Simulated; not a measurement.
# Tb2Co2Mg3, r2SCAN: a self-consistent calculation at fixed positions

Program: an electronic-structure code (development build), plane waves with its own PAW datasets. The cell is a known structure type with other elements put in, then strained and with its atoms displaced. It was generated, and needn't be a real material.

## Input

Lengths are in Å, energies in eV and positions fractional. Keys for the starting density, mixing and convergence are left out.

```yaml
crystal:
  lattice:
    - [3.940227, -0.02781, -0.010963]
    - [2.044214, -10.45296, 0.083122]
    - [0.01008, 0.030575, -3.744119]
  atoms:
    - { symbol: Tb, position: [0.172261, 0.637153, 0.027268] }
    - { symbol: Tb, position: [0.845797, 0.340353, 0.995399] }
    - { symbol: Co, position: [0.252336, 0.43441, 0.501833] }
    - { symbol: Co, position: [0.76352, 0.564756, 0.482481] }
    - { symbol: Mg, position: [0.403519, 0.157102, 0.506098] }
    - { symbol: Mg, position: [0.540073, 0.835888, 0.525307] }
    - { symbol: Mg, position: [0.979604, 0.002358, 0.026222] }
kpoints:
  mp_grid: { grid: [5, 2, 5], shift: [0.0, 0.5, 0.0] }
magnetization:
  spin_polarized: false
scf:
  occupations: { method: fermi_dirac }
  lower_state_search: standard
hamiltonian:
  pseudopotentials: { kind: paw }
  xc: r2scan
basis:
  ecutwfc: 500
```

## Result

- Free energy: -35944.3850 eV per cell, -5134.9121 eV per atom (its zero depends on the PAW datasets)
- Energy extrapolated to zero smearing: -35944.2455 eV per cell
- Valence electrons: 102
- k-points at the start of the run: 25
- Spin: not polarised

Electrons near each atom are the smooth valence density's integral over a sphere (radii in Å: Tb 1.40, Co 1.39, Mg 1.40). The spheres may overlap, only waves up to 11 Å⁻¹ are summed, and the values aren't ionic charges.

| Atom | Electrons |
|---|---|
| Tb 1 | 16.91 |
| Tb 2 | 16.83 |
| Co 3 | 16.87 |
| Co 4 | 16.89 |
| Mg 5 | 8.90 |
| Mg 6 | 8.85 |
| Mg 7 | 8.82 |

Long-wave Fourier components of the smooth valence density, as its integral over the cell times exp(-iG·r), in electrons:

| h k l | d, Å | Re | Im |
|---|---|---|---|
| 0 1 0 | 10.437 | -32.0 | -1.51 |
| 0 2 0 | 5.219 | 13.1 | -1.78 |
| 1 1 0 | 3.882 | -6.98 | -1.00 |
| 1 0 0 | 3.861 | 8.88 | -2.38 |
| 0 0 1 | 3.744 | -8.98 | -3.05 |
| 0 1 -1 | 3.543 | 7.26 | -3.37 |
| 0 1 1 | 3.505 | 10.9 | 0.68 |
| 0 3 0 | 3.479 | 7.19 | 3.68 |
| 1 2 0 | 3.450 | 3.58 | -2.20 |
| 1 -1 0 | 3.408 | -9.71 | 3.45 |
| 0 2 -1 | 3.066 | -6.63 | 1.73 |
| 0 2 1 | 3.018 | -14.9 | -3.31 |
| 1 3 0 | 2.886 | 12.1 | 7.13 |
| 1 -2 0 | 2.845 | 14.6 | 0.51 |

This state isn't known to be the ground state.
